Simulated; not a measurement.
# H8Co2Mg4, PBE +U: a self-consistent calculation at fixed positions

Program: an electronic-structure code (development build), plane waves with its own PAW datasets. The cell is a known structure type with other elements put in, at an estimated volume. It was generated, and needn't be a real material.

## Input

Lengths are in Å, energies in eV and positions fractional. Keys for the starting density, mixing and convergence are left out.

```yaml
crystal:
  lattice:
    - [3.423408, 4.110447, 0.0]
    - [3.423408, -4.110447, 0.0]
    - [0.0, 0.0, -4.714491]
  atoms:
    - { symbol: H, position: [0.277, 0.723, 0.515] }
    - { symbol: H, position: [0.723, 0.277, 0.015] }
    - { symbol: H, position: [0.723, 0.277, 0.485] }
    - { symbol: H, position: [0.277, 0.723, 0.985] }
    - { symbol: Co, position: [0.135, 0.865, 0.75] }
    - { symbol: Co, position: [0.865, 0.135, 0.25] }
    - { symbol: H, position: [0.8779, 0.6541, 0.75] }
    - { symbol: H, position: [0.1221, 0.3459, 0.25] }
    - { symbol: H, position: [0.6541, 0.8779, 0.25] }
    - { symbol: H, position: [0.3459, 0.1221, 0.75] }
    - { symbol: Mg, position: [0.649, 0.931, 0.75] }
    - { symbol: Mg, position: [0.351, 0.069, 0.25] }
    - { symbol: Mg, position: [0.931, 0.649, 0.25] }
    - { symbol: Mg, position: [0.069, 0.351, 0.75] }
kpoints:
  mp_grid: { grid: [4, 4, 4], shift: [0.5, 0.5, 0.5] }
magnetization:
  spin_polarized: false
scf:
  occupations: { method: gaussian, width: 0.2459 }
  lower_state_search: "off"
hamiltonian:
  pseudopotentials: { kind: paw }
  xc: pbe
  hubbard:
    projectors: all-electron-ortho-atomic
    sites: [{ species: Co, l: d, u: 2.13, j: 0.51 }]
basis:
  ecutwfc: 420
```

## Result

- Free energy: -18075.0329 eV per cell, -1291.0738 eV per atom (its zero depends on the PAW datasets)
- Energy extrapolated to zero smearing: -18074.9779 eV per cell
- Valence electrons: 82
- k-points at the start of the run: 12
- Spin: not polarised

Electrons near each atom are the smooth valence density's integral over a sphere (radii in Å: H 0.66, Co 1.39, Mg 1.40). The spheres may overlap, only waves up to 11 Å⁻¹ are summed, and the values aren't ionic charges.

| Atom | Electrons |
|---|---|
| H 1 | 0.67 |
| H 2 | 0.67 |
| H 3 | 0.67 |
| H 4 | 0.67 |
| Co 5 | 17.32 |
| Co 6 | 17.32 |
| H 7 | 0.69 |
| H 8 | 0.69 |
| H 9 | 0.69 |
| H 10 | 0.69 |
| Mg 11 | 9.04 |
| Mg 12 | 9.04 |
| Mg 13 | 9.04 |
| Mg 14 | 9.04 |

Eigenvalues of the Hubbard occupation matrices (for one spin):

- Co 5 3d: 0.66 0.72 0.90 0.92 0.92
- Co 6 3d: 0.66 0.72 0.90 0.92 0.92

Long-wave Fourier components of the smooth valence density, as its integral over the cell times exp(-iG·r), in electrons:

| h k l | d, Å | Re | Im |
|---|---|---|---|
| 0 1 0 | 5.261 | 25.6 | 0.00 |
| 1 0 0 | 5.261 | 25.6 | 0.00 |
| 1 -1 0 | 4.110 | -12.7 | 0.00 |
| 0 1 1 | 3.511 | -15.1 | 0.00 |
| 0 1 -1 | 3.511 | 15.1 | 0.00 |
| 1 0 1 | 3.511 | 15.1 | 0.00 |
| 1 0 -1 | 3.511 | -15.1 | 0.00 |
| 1 1 0 | 3.423 | 0.97 | 0.00 |
| 1 -1 1 | 3.098 | 0.11 | 0.00 |
| 1 -1 -1 | 3.098 | -0.11 | 0.00 |
| 0 2 0 | 2.631 | -1.01 | 0.00 |
| 2 0 0 | 2.631 | -1.01 | 0.00 |
| 1 -2 0 | 2.544 | -23.7 | 0.00 |
| 2 -1 0 | 2.544 | -23.7 | 0.00 |

This state isn't known to be the ground state.
